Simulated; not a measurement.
# Mg2Mn4O8, r2SCAN: a self-consistent calculation at fixed positions

Program: an electronic-structure code (development build), plane waves with its own PAW datasets. The cell is a slab in vacuum. It was generated, and needn't be a real material.

## Input

Lengths are in Å, energies in eV and positions fractional. Keys for the starting density, mixing and convergence are left out.

```yaml
crystal:
  lattice:
    - [5.774755, 0.0, 0.0]
    - [2.908788, 5.48069, 0.0]
    - [0.0, 0.0, 19.567953]
  atoms:
    - { symbol: Mg, position: [0.904487, 0.855622, 0.082396] }
    - { symbol: Mg, position: [0.240806, 0.239016, 0.02404] }
    - { symbol: Mn, position: [0.54629, 0.584516, 0.061458] }
    - { symbol: Mn, position: [0.403716, 0.28527, 0.170541] }
    - { symbol: Mn, position: [0.445926, 0.789286, 0.16969] }
    - { symbol: Mn, position: [0.924238, 0.299324, 0.165476] }
    - { symbol: O, position: [0.092442, 0.469835, 0.225632] }
    - { symbol: O, position: [0.270358, 0.674111, 0.113137] }
    - { symbol: O, position: [0.24377, 0.187477, 0.1152] }
    - { symbol: O, position: [0.779251, 0.637655, 0.120501] }
    - { symbol: O, position: [0.70586, 0.201169, 0.107011] }
    - { symbol: O, position: [0.099655, 0.938522, 0.233283] }
    - { symbol: O, position: [0.607797, 0.454024, 0.239408] }
    - { symbol: O, position: [0.594438, 0.002636, 0.224687] }
kpoints:
  mp_grid: { grid: [4, 4, 1], shift: [0.0, 0.5, 0.0] }
magnetization:
  spin_polarized: false
scf:
  occupations: { method: fermi_dirac }
  lower_state_search: "off"
hamiltonian:
  pseudopotentials: { kind: paw }
  xc: r2scan
basis:
  ecutwfc: 500
```

## Result

- Free energy: -24002.4025 eV per cell, -1714.4573 eV per atom (its zero depends on the PAW datasets)
- Energy extrapolated to zero smearing: -24002.0697 eV per cell
- Valence electrons: 128
- k-points at the start of the run: 8
- Spin: not polarised

Electrons near each atom are the smooth valence density's integral over a sphere (radii in Å: Mg 1.40, Mn 1.40, O 0.95). The spheres may overlap, only waves up to 11 Å⁻¹ are summed, and the values aren't ionic charges.

| Atom | Electrons |
|---|---|
| Mg 1 | 9.45 |
| Mg 2 | 9.21 |
| Mn 3 | 15.03 |
| Mn 4 | 15.50 |
| Mn 5 | 14.78 |
| Mn 6 | 14.72 |
| O 7 | 5.40 |
| O 8 | 5.81 |
| O 9 | 5.88 |
| O 10 | 5.74 |
| O 11 | 5.70 |
| O 12 | 5.29 |
| O 13 | 5.36 |
| O 14 | 5.41 |

Long-wave Fourier components of the smooth valence density, as its integral over the cell times exp(-iG·r), in electrons:

| h k l | d, Å | Re | Im |
|---|---|---|---|
| 0 0 1 | 19.568 | 74.4 | -90.1 |
| 0 0 2 | 9.784 | -17.9 | -86.1 |
| 0 0 3 | 6.523 | -47.2 | -21.7 |
| 0 1 0 | 5.481 | -11.5 | -9.41 |
| 0 1 1 | 5.278 | -15.8 | 2.57 |
| 0 1 -1 | 5.278 | -1.18 | -10.2 |
| 1 1 0 | 5.117 | 0.29 | -13.9 |
| 1 0 0 | 5.101 | -16.8 | -5.60 |
| 1 1 1 | 4.951 | -10.2 | -10.2 |
| 1 1 -1 | 4.951 | 8.91 | -7.12 |
| 1 0 1 | 4.936 | -13.0 | 7.72 |
| 1 0 -1 | 4.936 | -8.16 | -14.9 |
| 0 0 4 | 4.892 | -16.1 | 12.7 |
| 0 1 2 | 4.782 | -6.83 | 13.7 |

This state isn't known to be the ground state.
